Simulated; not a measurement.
# Hg2Zn6, r2SCAN: a self-consistent calculation at fixed positions

Program: an electronic-structure code (development build), plane waves with its own PAW datasets. The cell is a known structure type with other elements put in, at an estimated volume. It was generated, and needn't be a real material.

## Input

Lengths are in Å, energies in eV and positions fractional. Keys for the starting density, mixing and convergence are left out.

```yaml
crystal:
  lattice:
    - [6.179857, 0.0, 0.0]
    - [-3.089928, 5.351914, 0.0]
    - [0.0, 0.0, 4.966987]
  atoms:
    - { symbol: Hg, position: [0.3333, 0.6667, 0.25] }
    - { symbol: Hg, position: [0.6666, 0.3333, 0.75] }
    - { symbol: Zn, position: [0.833, 0.666, 0.25] }
    - { symbol: Zn, position: [0.167, 0.833, 0.75] }
    - { symbol: Zn, position: [0.334, 0.167, 0.25] }
    - { symbol: Zn, position: [0.167, 0.334, 0.75] }
    - { symbol: Zn, position: [0.833, 0.167, 0.25] }
    - { symbol: Zn, position: [0.666, 0.833, 0.75] }
kpoints:
  mp_grid: { grid: [4, 4, 4], shift: [0.0, 0.0, 0.5] }
magnetization:
  spin_polarized: false
scf:
  occupations: { method: fermi_dirac, width: 0.061 }
  lower_state_search: "off"
hamiltonian:
  pseudopotentials: { kind: paw }
  xc: r2scan
basis:
  ecutwfc: 500
```

## Result

- Free energy: -47607.5243 eV per cell, -5950.9405 eV per atom (its zero depends on the PAW datasets)
- Energy extrapolated to zero smearing: -47607.5091 eV per cell
- Valence electrons: 112
- k-points at the start of the run: 14
- Spin: not polarised

Electrons near each atom are the smooth valence density's integral over a sphere (radii in Å: Hg 1.40, Zn 1.40). The spheres may overlap, only waves up to 11 Å⁻¹ are summed, and the values aren't ionic charges.

| Atom | Electrons |
|---|---|
| Hg 1 | 18.61 |
| Hg 2 | 18.61 |
| Zn 3 | 10.97 |
| Zn 4 | 10.97 |
| Zn 5 | 10.97 |
| Zn 6 | 10.97 |
| Zn 7 | 10.97 |
| Zn 8 | 10.97 |

Long-wave Fourier components of the smooth valence density, as its integral over the cell times exp(-iG·r), in electrons:

| h k l | d, Å | Re | Im |
|---|---|---|---|
| 0 1 0 | 5.352 | -6.64 | 0.00 |
| 1 0 0 | 5.352 | -6.65 | -0.01 |
| 1 -1 0 | 5.352 | -6.65 | -0.01 |
| 0 1 1 | 3.641 | 8.79 | 0.00 |
| 0 1 -1 | 3.641 | -8.79 | 0.00 |
| 1 0 1 | 3.641 | -8.79 | -0.01 |
| 1 0 -1 | 3.641 | 8.79 | 0.01 |
| 1 -1 1 | 3.641 | 8.79 | 0.01 |
| 1 -1 -1 | 3.641 | -8.79 | -0.01 |
| 1 1 0 | 3.090 | 8.57 | 0.01 |
| 1 -2 0 | 3.090 | 8.57 | 0.01 |
| 2 -1 0 | 3.090 | 8.57 | 0.02 |
| 0 2 0 | 2.676 | -34.9 | 0.00 |
| 2 0 0 | 2.676 | -34.9 | -0.01 |

This state isn't known to be the ground state.
